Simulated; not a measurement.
# Hf4Au2, PBE: a self-consistent calculation at fixed positions

Program: an electronic-structure code (development build), plane waves with its own PAW datasets. The cell is a crystal's, with a point defect. It was generated, and needn't be a real material.

## Input

Lengths are in Å, energies in eV and positions fractional. Keys for the starting density, mixing and convergence are left out.

```yaml
crystal:
  lattice:
    - [0.06525, 6.543015, -0.236479]
    - [3.24697, 0.032625, -0.042487]
    - [1.716106, 1.86443, -6.196947]
  atoms:
    - { symbol: Hf, position: [0.153934, 0.269885, 0.315747] }
    - { symbol: Hf, position: [0.666259, 0.406085, 0.27844] }
    - { symbol: Hf, position: [0.338039, 0.676156, 0.669699] }
    - { symbol: Au, position: [0.791364, 0.625486, 0.637837] }
    - { symbol: Au, position: [0.969261, 0.010475, 0.02106] }
    - { symbol: Hf, position: [0.491443, 0.94748, 0.980706] }
kpoints:
  mp_grid: { grid: [3, 6, 3], shift: [0.0, 0.5, 0.5] }
magnetization:
  spin_polarized: false
scf:
  occupations: { method: fermi_dirac }
  lower_state_search: "off"
hamiltonian:
  pseudopotentials: { kind: paw }
  xc: pbe
basis:
  ecutwfc: 420
```

## Result

- Free energy: -89184.5916 eV per cell, -14864.0986 eV per atom (its zero depends on the PAW datasets)
- Energy extrapolated to zero smearing: -89184.4930 eV per cell
- Valence electrons: 142
- k-points at the start of the run: 27
- Spin: not polarised

Electrons near each atom are the smooth valence density's integral over a sphere (radii in Å: Hf 1.40, Au 1.40). The spheres may overlap, only waves up to 11 Å⁻¹ are summed, and the values aren't ionic charges.

| Atom | Electrons |
|---|---|
| Hf 1 | 23.89 |
| Hf 2 | 24.06 |
| Hf 3 | 23.91 |
| Au 4 | 17.85 |
| Au 5 | 17.95 |
| Hf 6 | 24.10 |

Long-wave Fourier components of the smooth valence density, as its integral over the cell times exp(-iG·r), in electrons:

| h k l | d, Å | Re | Im |
|---|---|---|---|
| 1 0 0 | 6.200 | -13.2 | -0.63 |
| 0 0 1 | 6.104 | 4.17 | -10.4 |
| 1 0 1 | 5.278 | 0.85 | -7.52 |
| 1 0 -1 | 3.785 | -13.0 | 15.5 |
| 2 0 1 | 3.211 | -5.14 | 4.49 |
| 1 0 2 | 3.171 | 5.35 | 4.76 |
| 0 1 1 | 3.156 | -5.53 | 4.06 |
| 0 1 0 | 3.118 | -4.59 | 1.91 |
| 2 0 0 | 3.100 | -4.63 | -3.50 |
| 0 0 2 | 3.052 | -11.1 | -6.54 |
| 1 1 1 | 2.926 | -10.7 | 6.62 |
| 1 -1 0 | 2.868 | 3.05 | 6.43 |
| 1 -1 -1 | 2.711 | 1.95 | 21.5 |
| 1 1 0 | 2.709 | 2.59 | -25.8 |

This state isn't known to be the ground state.
